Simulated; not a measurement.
# Ni3Pt3Cd3, a composed functional: a self-consistent calculation at fixed positions

Program: an electronic-structure code (development build), plane waves with its own PAW datasets. The cell is a known structure type with other elements put in, at an estimated volume. It was generated, and needn't be a real material.

## Input

Lengths are in Å, energies in eV and positions fractional. Keys for the starting density, mixing and convergence are left out.

```yaml
crystal:
  lattice:
    - [3.452843, 5.980496, 0.0]
    - [-3.452843, 5.980496, 0.0]
    - [0.0, 0.0, 3.568333]
  atoms:
    - { symbol: Ni, position: [0.59347, 0.40653, 0.0] }
    - { symbol: Ni, position: [0.40653, 0.0, 0.0] }
    - { symbol: Ni, position: [0.0, 0.59347, 0.0] }
    - { symbol: Pt, position: [0.0, 0.0, 0.0] }
    - { symbol: Pt, position: [0.6667, 0.6666, 0.5] }
    - { symbol: Pt, position: [0.3333, 0.3334, 0.5] }
    - { symbol: Cd, position: [0.25365, 0.74635, 0.5] }
    - { symbol: Cd, position: [0.74635, 0.0, 0.5] }
    - { symbol: Cd, position: [0.0, 0.25365, 0.5] }
kpoints:
  mp_grid: { grid: [3, 3, 5], shift: [0.0, 0.0, 0.0] }
magnetization:
  spin_polarized: false
scf:
  occupations: { method: fermi_dirac }
  lower_state_search: "off"
hamiltonian:
  pseudopotentials: { kind: paw }
  xc: { exchange: r2scan, correlation: pbesol }
basis:
  ecutwfc: 500
```

## Result

- Free energy: -80028.8050 eV per cell, -8892.0894 eV per atom (its zero depends on the PAW datasets)
- Energy extrapolated to zero smearing: -80028.6627 eV per cell
- Valence electrons: 168
- k-points at the start of the run: 12
- Spin: not polarised

Electrons near each atom are the smooth valence density's integral over a sphere (radii in Å: Ni 1.38, Pt 1.40, Cd 1.40). The spheres may overlap, only waves up to 11 Å⁻¹ are summed, and the values aren't ionic charges.

| Atom | Electrons |
|---|---|
| Ni 1 | 17.33 |
| Ni 2 | 17.33 |
| Ni 3 | 17.33 |
| Pt 4 | 17.49 |
| Pt 5 | 17.00 |
| Pt 6 | 17.00 |
| Cd 7 | 19.14 |
| Cd 8 | 19.14 |
| Cd 9 | 19.14 |

Long-wave Fourier components of the smooth valence density, as its integral over the cell times exp(-iG·r), in electrons:

| h k l | d, Å | Re | Im |
|---|---|---|---|
| 0 1 0 | 5.981 | 5.92 | 0.00 |
| 1 0 0 | 5.981 | 5.94 | 0.00 |
| 1 1 0 | 5.981 | 5.94 | 0.00 |
| 0 0 1 | 3.568 | -13.3 | 0.00 |
| 1 -1 0 | 3.453 | 2.99 | 0.55 |
| 1 2 0 | 3.453 | 2.99 | 0.55 |
| 2 1 0 | 3.453 | 2.99 | -0.55 |
| 0 1 1 | 3.064 | 0.11 | 0.00 |
| 0 1 -1 | 3.064 | 0.11 | 0.00 |
| 1 0 1 | 3.064 | 0.10 | 0.00 |
| 1 0 -1 | 3.064 | 0.10 | 0.00 |
| 1 1 1 | 3.064 | 0.10 | 0.00 |
| 1 1 -1 | 3.064 | 0.10 | 0.00 |
| 0 2 0 | 2.990 | 10.7 | 0.00 |

This state isn't known to be the ground state.
